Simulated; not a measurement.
# O6V4, a composed functional: a self-consistent calculation at fixed positions

Program: an electronic-structure code (development build), plane waves with its own PAW datasets. The cell is strained, with displaced atoms. It was generated, and needn't be a real material.

## Input

Lengths are in Å, energies in eV and positions fractional. Keys for the starting density, mixing and convergence are left out.

```yaml
crystal:
  lattice:
    - [4.34785973, 2.53851146, -0.02111195]
    - [4.35853198, -2.55686039, -0.0070456]
    - [5.65559986, 0.00118054, -4.74331672]
  atoms:
    - { symbol: O, position: [0.20871626, 0.49004001, 0.23956719] }
    - { symbol: O, position: [0.49691605, 0.8317885, 0.25161866] }
    - { symbol: O, position: [0.82254192, 0.46718985, 0.76492977] }
    - { symbol: O, position: [0.48918062, 0.19552233, 0.76309014] }
    - { symbol: O, position: [0.22240721, 0.81157806, 0.73685424] }
    - { symbol: O, position: [0.79258998, 0.19579706, 0.24986932] }
    - { symbol: V, position: [0.78056054, 0.77912044, 0.94431862] }
    - { symbol: V, position: [0.2423844, 0.23993328, 0.54403683] }
    - { symbol: V, position: [0.22962936, 0.21303289, 0.04549476] }
    - { symbol: V, position: [0.79135749, 0.75448543, 0.4312588] }
kpoints:
  mp_grid: { grid: [3, 3, 2], shift: [0, 0, 0] }
magnetization:
  spin_polarized: false
scf:
  occupations: { method: fermi_dirac }
hamiltonian:
  pseudopotentials: { kind: paw }
  xc:
    exchange: pbe
    correlation: pbe
    exx: { coeff: 0.356, omega: 0.248 }
basis:
  ecutwfc: 420
```

## Result

The hybrid ran on the mesh above. Its free energy and density were then corrected to a 5×5×4 mesh, by adding the change that a PBE run showed between the two meshes.

- Free energy: -15045.5010 eV per cell, -1504.5501 eV per atom (its zero depends on the PAW datasets)
- Valence electrons: 88
- k-points at the start of the run: 10
- Spin: not polarised

Electrons near each atom are the smooth valence density's integral over a sphere (radii in Å: O 0.95, V 1.40). The spheres may overlap, only waves up to 11 Å⁻¹ are summed, and the values aren't ionic charges.

| Atom | Electrons |
|---|---|
| O 1 | 5.75 |
| O 2 | 5.74 |
| O 3 | 5.69 |
| O 4 | 5.90 |
| O 5 | 6.09 |
| O 6 | 6.09 |
| V 7 | 13.41 |
| V 8 | 13.81 |
| V 9 | 14.31 |
| V 10 | 13.33 |

Long-wave Fourier components of the smooth valence density, as its integral over the cell times exp(-iG·r), in electrons:

| h k l | d, Å | Re | Im |
|---|---|---|---|
| 0 0 1 | 4.725 | 1.12 | -0.96 |
| 1 1 1 | 4.193 | 1.19 | 0.36 |
| 0 1 1 | 4.184 | 3.64 | -1.07 |
| 1 0 1 | 4.182 | 1.05 | 1.02 |
| 0 1 0 | 3.774 | 2.64 | -1.55 |
| 1 0 0 | 3.748 | 1.69 | -1.21 |
| 1 1 2 | 3.663 | -36.1 | -2.64 |
| 1 1 0 | 2.787 | -27.4 | 1.01 |
| 1 0 2 | 2.745 | -13.4 | -0.75 |
| 0 1 2 | 2.736 | -12.6 | -1.05 |
| 1 -1 0 | 2.548 | 15.7 | -2.07 |
| 1 2 2 | 2.525 | -4.45 | 1.32 |
| 2 1 2 | 2.517 | -3.59 | 0.54 |
| 0 1 -1 | 2.405 | 0.64 | -0.06 |

This state isn't known to be the ground state.
